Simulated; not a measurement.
# Ag2Al2O4, a composed functional: a self-consistent calculation at fixed positions

Program: an electronic-structure code (development build), plane waves with its own PAW datasets. The cell matches entry 1509222 of the Crystallography Open Database, at 1.018 times its volume per atom.

## Input

Lengths are in Å, energies in eV and positions fractional. Keys for the starting density, mixing and convergence are left out.

```yaml
crystal:
  lattice:
    - [2.88059689, 0.0, 0.0]
    - [-1.44029844, 2.49467296, 0.0]
    - [0.0, 0.0, 11.31826899]
  atoms:
    - { symbol: Ag, position: [0.3333, 0.6667, 0.25] }
    - { symbol: Ag, position: [0.6666, 0.3333, 0.75] }
    - { symbol: Al, position: [0.0, 0.0, 0.0] }
    - { symbol: Al, position: [0.0, 0.0, 0.5] }
    - { symbol: O, position: [0.3333, 0.6667, 0.0765] }
    - { symbol: O, position: [0.6666, 0.3333, 0.5765] }
    - { symbol: O, position: [0.3333, 0.6667, 0.4235] }
    - { symbol: O, position: [0.6667, 0.3334, 0.9235] }
kpoints:
  mp_grid: { grid: [7, 7, 2], shift: [0.0, 0.0, 0.5] }
magnetization:
  spin_polarized: false
scf:
  occupations: { method: fermi_dirac, width: 0.0263 }
  lower_state_search: "off"
hamiltonian:
  pseudopotentials: { kind: paw }
  xc:
    exchange: { pbe: { weight: 1.0, kappa: 0.82, mu: 0.2539 } }
    correlation: pbe
basis:
  ecutwfc: 420
```

## Result

- Free energy: -18604.3274 eV per cell, -2325.5409 eV per atom (its zero depends on the PAW datasets)
- Energy extrapolated to zero smearing: -18604.3274 eV per cell
- Valence electrons: 68
- k-points at the start of the run: 49
- Spin: not polarised

Electrons near each atom are the smooth valence density's integral over a sphere (radii in Å: Ag 1.40, Al 1.40, O 0.95). The spheres may overlap, only waves up to 11 Å⁻¹ are summed, and the values aren't ionic charges.

| Atom | Electrons |
|---|---|
| Ag 1 | 18.51 |
| Ag 2 | 18.51 |
| Al 3 | 4.28 |
| Al 4 | 4.28 |
| O 5 | 5.94 |
| O 6 | 5.94 |
| O 7 | 5.94 |
| O 8 | 5.94 |

Long-wave Fourier components of the smooth valence density, as the integral over the cell of the density times exp(-iG·r), in electrons:

| h k l | d, Å | Re | Im |
|---|---|---|---|
| 0 0 2 | 5.659 | -17.0 | 0.00 |
| 0 0 4 | 2.830 | 19.3 | 0.00 |
| 0 1 0 | 2.495 | -18.4 | 0.00 |
| 1 0 0 | 2.495 | -18.4 | 0.00 |
| 1 -1 0 | 2.495 | -18.4 | -0.01 |
| 0 1 1 | 2.436 | 24.4 | 0.00 |
| 0 1 -1 | 2.436 | -24.4 | 0.00 |
| 1 0 1 | 2.436 | -24.4 | -0.01 |
| 1 0 -1 | 2.436 | 24.4 | 0.01 |
| 1 -1 1 | 2.436 | 24.4 | 0.01 |
| 1 -1 -1 | 2.436 | -24.4 | -0.01 |
| 0 1 2 | 2.283 | 5.75 | 0.00 |
| 0 1 -2 | 2.283 | 5.75 | 0.00 |
| 1 0 2 | 2.283 | 5.75 | 0.00 |

This state isn't known to be the ground state.
